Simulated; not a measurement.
# Ca2Cl2F2, r2SCAN: a self-consistent calculation at fixed positions

Program: an electronic-structure code (development build), plane waves with its own PAW datasets. The cell matches entry 9011173 of the Crystallography Open Database, at 1.025 times its volume per atom.

## Input

Lengths are in Å, energies in eV and positions fractional. Keys for the starting density, mixing and convergence are left out.

```yaml
crystal:
  lattice:
    - [3.926288, 0.0, 0.0]
    - [0.0, 3.926288, 0.0]
    - [0.0, 0.0, 6.874532]
  atoms:
    - { symbol: Ca, position: [0.25, 0.25, 0.1962] }
    - { symbol: Ca, position: [0.75, 0.75, 0.8038] }
    - { symbol: Cl, position: [0.25, 0.25, 0.6432] }
    - { symbol: Cl, position: [0.75, 0.75, 0.3568] }
    - { symbol: F, position: [0.75, 0.25, 0.0] }
    - { symbol: F, position: [0.25, 0.75, 0.0] }
kpoints:
  mp_grid: { grid: [5, 5, 3], shift: [0.0, 0.0, 0.5] }
magnetization:
  spin_polarized: false
scf:
  occupations: { method: fermi_dirac }
  lower_state_search: "off"
hamiltonian:
  pseudopotentials: { kind: paw }
  xc: r2scan
basis:
  ecutwfc: 500
```

## Result

- Free energy: -7445.1841 eV per cell, -1240.8640 eV per atom (its zero depends on the PAW datasets)
- Energy extrapolated to zero smearing: -7445.1841 eV per cell
- Valence electrons: 48
- k-points at the start of the run: 12
- Spin: not polarised

Electrons near each atom are the smooth valence density's integral over a sphere (radii in Å: Ca 1.40, Cl 1.28, F 0.96). The spheres may overlap, only waves up to 11 Å⁻¹ are summed, and the values aren't ionic charges.

| Atom | Electrons |
|---|---|
| Ca 1 | 8.36 |
| Ca 2 | 8.36 |
| Cl 3 | 6.27 |
| Cl 4 | 6.27 |
| F 5 | 6.76 |
| F 6 | 6.76 |

Long-wave Fourier components of the smooth valence density, as its integral over the cell times exp(-iG·r), in electrons:

| h k l | d, Å | Re | Im |
|---|---|---|---|
| 0 0 1 | 6.875 | 11.5 | 0.00 |
| 0 0 2 | 3.437 | 0.27 | 0.00 |
| 0 1 1 | 3.409 | -5.03 | 0.00 |
| 0 1 -1 | 3.409 | 5.03 | 0.00 |
| 1 0 1 | 3.409 | -5.03 | 0.00 |
| 1 0 -1 | 3.409 | 5.03 | 0.00 |
| 1 1 0 | 2.776 | -6.14 | 0.00 |
| 1 -1 0 | 2.776 | 6.14 | 0.00 |
| 0 1 2 | 2.586 | -11.5 | 0.00 |
| 0 1 -2 | 2.586 | 11.5 | 0.00 |
| 1 0 2 | 2.586 | -11.5 | 0.00 |
| 1 0 -2 | 2.586 | 11.5 | 0.00 |
| 1 1 1 | 2.574 | 10.3 | 0.00 |
| 1 1 -1 | 2.574 | 10.3 | 0.00 |

This state isn't known to be the ground state.
